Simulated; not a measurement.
# BiTlCs2Si6, r2SCAN: a self-consistent calculation at fixed positions

Program: an electronic-structure code (development build), plane waves with its own PAW datasets. The cell is disordered. It was generated, and needn't be a real material.

## Input

Lengths are in Å, energies in eV and positions fractional. Keys for the starting density, mixing and convergence are left out.

```yaml
crystal:
  lattice:
    - [6.820014, 0.331327, -0.252503]
    - [0.791594, 7.207647, 1.304656]
    - [-0.648034, 0.000193, 6.01479]
  atoms:
    - { symbol: Bi, position: [0.742812, 0.450072, 0.970439] }
    - { symbol: Tl, position: [0.145231, 0.161992, 0.092816] }
    - { symbol: Cs, position: [0.603722, 0.707983, 0.385385] }
    - { symbol: Cs, position: [0.819372, 0.139002, 0.590882] }
    - { symbol: Si, position: [0.350776, 0.437079, 0.694651] }
    - { symbol: Si, position: [0.350377, 0.449332, 0.102306] }
    - { symbol: Si, position: [0.473927, 0.886293, 0.827735] }
    - { symbol: Si, position: [0.081884, 0.722549, 0.885854] }
    - { symbol: Si, position: [0.091117, 0.432848, 0.356152] }
    - { symbol: Si, position: [0.543402, 0.145507, 0.040083] }
kpoints:
  mp_grid: { grid: [3, 3, 3], shift: [0.0, 0.5, 0.0] }
magnetization:
  spin_polarized: false
scf:
  occupations: { method: fermi_dirac }
  lower_state_search: "off"
hamiltonian:
  pseudopotentials: { kind: paw }
  xc: r2scan
basis:
  ecutwfc: 500
```

## Result

- Free energy: -39069.3948 eV per cell, -3906.9395 eV per atom (its zero depends on the PAW datasets)
- Energy extrapolated to zero smearing: -39069.3097 eV per cell
- Valence electrons: 70
- k-points at the start of the run: 14
- Spin: not polarised

Electrons near each atom are the smooth valence density's integral over a sphere (radii in Å: Bi 1.40, Tl 1.40, Cs 1.40, Si 1.40). The spheres may overlap, only waves up to 11 Å⁻¹ are summed, and the values aren't ionic charges.

| Atom | Electrons |
|---|---|
| Bi 1 | 12.88 |
| Tl 2 | 11.37 |
| Cs 3 | 6.75 |
| Cs 4 | 6.73 |
| Si 5 | 3.09 |
| Si 6 | 3.39 |
| Si 7 | 2.86 |
| Si 8 | 2.81 |
| Si 9 | 3.10 |
| Si 10 | 3.23 |

Long-wave Fourier components of the smooth valence density, as its integral over the cell times exp(-iG·r), in electrons:

| h k l | d, Å | Re | Im |
|---|---|---|---|
| 0 1 0 | 7.154 | -8.86 | -13.2 |
| 1 0 0 | 6.656 | -0.77 | 6.66 |
| 0 0 1 | 5.878 | 16.7 | -2.02 |
| 1 1 0 | 5.367 | 1.12 | -16.6 |
| 0 1 1 | 5.035 | -7.96 | -9.97 |
| 1 0 -1 | 4.839 | 8.17 | -1.23 |
| 1 -1 0 | 4.495 | 5.90 | 0.82 |
| 0 1 -1 | 4.170 | -3.68 | -9.00 |
| 1 0 1 | 4.072 | -3.27 | -3.38 |
| 1 -1 -1 | 4.062 | -0.98 | -7.57 |
| 1 1 1 | 3.970 | -6.86 | -4.00 |
| 1 1 -1 | 3.956 | 5.32 | -17.9 |
| 0 2 0 | 3.577 | 1.47 | -5.16 |
| 1 2 0 | 3.411 | -5.46 | 0.51 |

This state isn't known to be the ground state.
